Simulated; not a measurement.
# SrAu4Sb, PBEsol: a self-consistent calculation at fixed positions

Program: an electronic-structure code (development build), plane waves with its own PAW datasets. The cell is a crystal's, with a point defect. It was generated, and needn't be a real material.

## Input

Lengths are in Å, energies in eV and positions fractional. Keys for the starting density, mixing and convergence are left out.

```yaml
crystal:
  lattice:
    - [4.781821, 0.030504, 0.050499]
    - [-2.364493, 4.009403, 0.001926]
    - [0.071265, -2.627873, 7.959193]
  atoms:
    - { symbol: Sr, position: [0.995272, 0.999432, 0.001682] }
    - { symbol: Au, position: [0.124165, 0.260225, 0.412086] }
    - { symbol: Au, position: [0.828563, 0.698789, 0.567546] }
    - { symbol: Au, position: [0.448984, 0.880106, 0.302413] }
    - { symbol: Au, position: [0.576099, 0.11137, 0.697562] }
    - { symbol: Sb, position: [0.765536, 0.484865, 0.242818] }
kpoints:
  mp_grid: { grid: [5, 5, 3], shift: [0.5, 0.0, 0.5] }
magnetization:
  spin_polarized: false
scf:
  occupations: { method: fermi_dirac }
  lower_state_search: "off"
hamiltonian:
  pseudopotentials: { kind: paw }
  xc: pbesol
basis:
  ecutwfc: 420
```

## Result

- Free energy: -61929.3432 eV per cell, -10321.5572 eV per atom (its zero depends on the PAW datasets)
- Energy extrapolated to zero smearing: -61929.3079 eV per cell
- Valence electrons: 101
- k-points at the start of the run: 38
- Spin: not polarised

Electrons near each atom are the smooth valence density's integral over a sphere (radii in Å: Sr 1.40, Au 1.40, Sb 1.40). The spheres may overlap, only waves up to 11 Å⁻¹ are summed, and the values aren't ionic charges.

| Atom | Electrons |
|---|---|
| Sr 1 | 7.98 |
| Au 2 | 17.79 |
| Au 3 | 17.82 |
| Au 4 | 17.91 |
| Au 5 | 17.69 |
| Sb 6 | 13.27 |

Long-wave Fourier components of the smooth valence density, as its integral over the cell times exp(-iG·r), in electrons:

| h k l | d, Å | Re | Im |
|---|---|---|---|
| 0 0 1 | 7.975 | -33.3 | -15.7 |
| 1 0 0 | 4.091 | -2.22 | 15.8 |
| 1 -1 0 | 4.021 | -3.79 | -7.23 |
| 0 0 2 | 3.988 | -11.7 | 0.73 |
| 0 1 -1 | 3.960 | -0.34 | -10.2 |
| 1 -1 1 | 3.882 | 5.60 | -0.81 |
| 1 0 -1 | 3.876 | 9.79 | 0.02 |
| 0 1 0 | 3.830 | 10.9 | -1.19 |
| 1 0 1 | 3.442 | -9.80 | -5.22 |
| 1 -1 -1 | 3.357 | -9.51 | -1.02 |
| 0 1 -2 | 3.318 | -13.4 | 0.02 |
| 1 -1 2 | 3.126 | 13.3 | 6.82 |
| 0 1 1 | 3.100 | 5.94 | 7.83 |
| 1 0 -2 | 3.089 | 6.93 | -9.70 |

This state isn't known to be the ground state.
